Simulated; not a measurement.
# TiB2, HSE06: a self-consistent calculation at fixed positions

Program: an electronic-structure code (development build), plane waves with its own PAW datasets. The cell matches entry 2002799 of the Crystallography Open Database, at 0.992 times its volume per atom.

## Input

Lengths are in Å, energies in eV and positions fractional. Keys for the starting density, mixing and convergence are left out.

```yaml
crystal:
  lattice:
    - [3.0212636, 0.0, 0.0]
    - [-1.5106318, 2.61648689, 0.0]
    - [0.0, 0.0, 3.2199417]
  atoms:
    - { symbol: Ti, position: [0.0, 0.0, 0.0], spin: 1.0 }
    - { symbol: B, position: [0.3333, 0.6667, 0.5] }
    - { symbol: B, position: [0.6666, 0.3333, 0.5] }
kpoints:
  mp_grid: { grid: [3, 3, 2], shift: [0, 0, 0] }
magnetization:
  spin_polarized: true
scf:
  occupations: { method: cold, width: 0.0149 }
hamiltonian:
  pseudopotentials: { kind: paw }
  xc: hse06
basis:
  ecutwfc: 420
```

## Result

The hybrid ran on the mesh above. Its free energy and density were then corrected to a 7×7×6 mesh, by adding the change that a PBE run showed between the two meshes.

- Free energy: -2814.5970 eV per cell, -938.1990 eV per atom (its zero depends on the PAW datasets)
- Valence electrons: 18
- k-points at the start of the run: 8
- Spin: collinear
- Total spin moment of the cell: about 0.0 μB

Electrons near each atom are the smooth valence density's integral over a sphere (radii in Å: Ti 1.40, B 1.15). The spheres may overlap, only waves up to 11 Å⁻¹ are summed, and the values aren't ionic charges. The spin moments are the program's own, from other spheres that don't overlap.

| Atom | Electrons | Spin moment, μB |
|---|---|---|
| Ti 1 | 11.42 | 0.08 |
| B 2 | 3.48 | 0.00 |
| B 3 | 3.48 | 0.00 |

Long-wave Fourier components of the smooth valence density, as its integral over the cell times exp(-iG·r), in electrons:

| h k l | d, Å | Re | Im |
|---|---|---|---|
| 0 0 1 | 3.220 | 4.58 | 0.00 |
| 1 0 0 | 2.616 | 5.27 | 0.00 |
| 1 -1 0 | 2.616 | 5.27 | 0.00 |
| 0 1 0 | 2.616 | 5.27 | 0.00 |
| 1 0 1 | 2.031 | 5.41 | 0.00 |
| 1 0 -1 | 2.031 | 5.41 | 0.00 |
| 1 -1 1 | 2.031 | 5.41 | 0.00 |
| 1 -1 -1 | 2.031 | 5.41 | 0.00 |
| 0 1 1 | 2.031 | 5.41 | 0.00 |
| 0 1 -1 | 2.031 | 5.41 | 0.00 |
| 0 0 2 | 1.610 | 3.73 | 0.00 |
| 2 -1 0 | 1.511 | 3.08 | 0.00 |
| 1 1 0 | 1.511 | 3.08 | 0.00 |
| 1 -2 0 | 1.511 | 3.08 | 0.00 |

This state isn't known to be the ground state.
